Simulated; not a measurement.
# Ba2Zn2P2F2, HSE06: a self-consistent calculation at fixed positions

Program: an electronic-structure code (development build), plane waves with its own PAW datasets. The cell matches entry 7203812 of the Crystallography Open Database, at 1.039 times its volume per atom.

## Input

Lengths are in Å, energies in eV and positions fractional. Keys for the starting density, mixing and convergence are left out.

```yaml
crystal:
  lattice:
    - [4.210135, 0.0, 0.0]
    - [0.0, 4.210135, 0.0]
    - [0.0, 0.0, 9.579837]
  atoms:
    - { symbol: Ba, position: [0.25, 0.25, 0.33177] }
    - { symbol: Ba, position: [0.75, 0.75, 0.66823] }
    - { symbol: Zn, position: [0.25, 0.75, 0.0] }
    - { symbol: Zn, position: [0.75, 0.25, 0.0] }
    - { symbol: P, position: [0.75, 0.75, 0.1491] }
    - { symbol: P, position: [0.25, 0.25, 0.8509] }
    - { symbol: F, position: [0.25, 0.75, 0.5] }
    - { symbol: F, position: [0.75, 0.25, 0.5] }
kpoints:
  mp_grid: { grid: [3, 3, 1], shift: [0, 0, 0] }
magnetization:
  spin_polarized: false
scf:
  occupations: { method: fermi_dirac }
hamiltonian:
  pseudopotentials: { kind: paw }
  xc: hse06
basis:
  ecutwfc: 420
```

## Result

The hybrid ran on the mesh above. Its free energy and density were then corrected to a 4×4×2 mesh, by adding the change that a PBE run showed between the two meshes.

- Free energy: -21685.4246 eV per cell, -2710.6781 eV per atom (its zero depends on the PAW datasets)
- Valence electrons: 68
- k-points at the start of the run: 3
- Spin: not polarised

Electrons near each atom are the smooth valence density's integral over a sphere (radii in Å: Ba 1.40, Zn 1.40, P 1.39, F 0.96). The spheres may overlap, only waves up to 11 Å⁻¹ are summed, and the values aren't ionic charges.

| Atom | Electrons |
|---|---|
| Ba 1 | 7.33 |
| Ba 2 | 7.33 |
| Zn 3 | 11.24 |
| Zn 4 | 11.24 |
| P 5 | 4.57 |
| P 6 | 4.57 |
| F 7 | 6.75 |
| F 8 | 6.75 |

Long-wave Fourier components of the smooth valence density, as its integral over the cell times exp(-iG·r), in electrons:

| h k l | d, Å | Re | Im |
|---|---|---|---|
| 0 0 1 | 9.580 | 6.02 | 0.00 |
| 0 0 2 | 4.790 | 24.8 | 0.00 |
| 0 1 1 | 3.854 | -4.06 | 0.00 |
| 0 1 -1 | 3.854 | 4.06 | 0.00 |
| 1 0 1 | 3.854 | -4.06 | 0.00 |
| 1 0 -1 | 3.854 | 4.06 | 0.00 |
| 0 0 3 | 3.193 | 9.62 | 0.00 |
| 0 1 2 | 3.162 | 10.3 | 0.00 |
| 0 1 -2 | 3.162 | -10.3 | 0.00 |
| 1 0 2 | 3.162 | 10.3 | 0.00 |
| 1 0 -2 | 3.162 | -10.3 | 0.00 |
| 1 1 0 | 2.977 | 17.5 | 0.00 |
| 1 -1 0 | 2.977 | -17.5 | 0.00 |
| 1 1 1 | 2.843 | 6.75 | 0.00 |

This state isn't known to be the ground state.
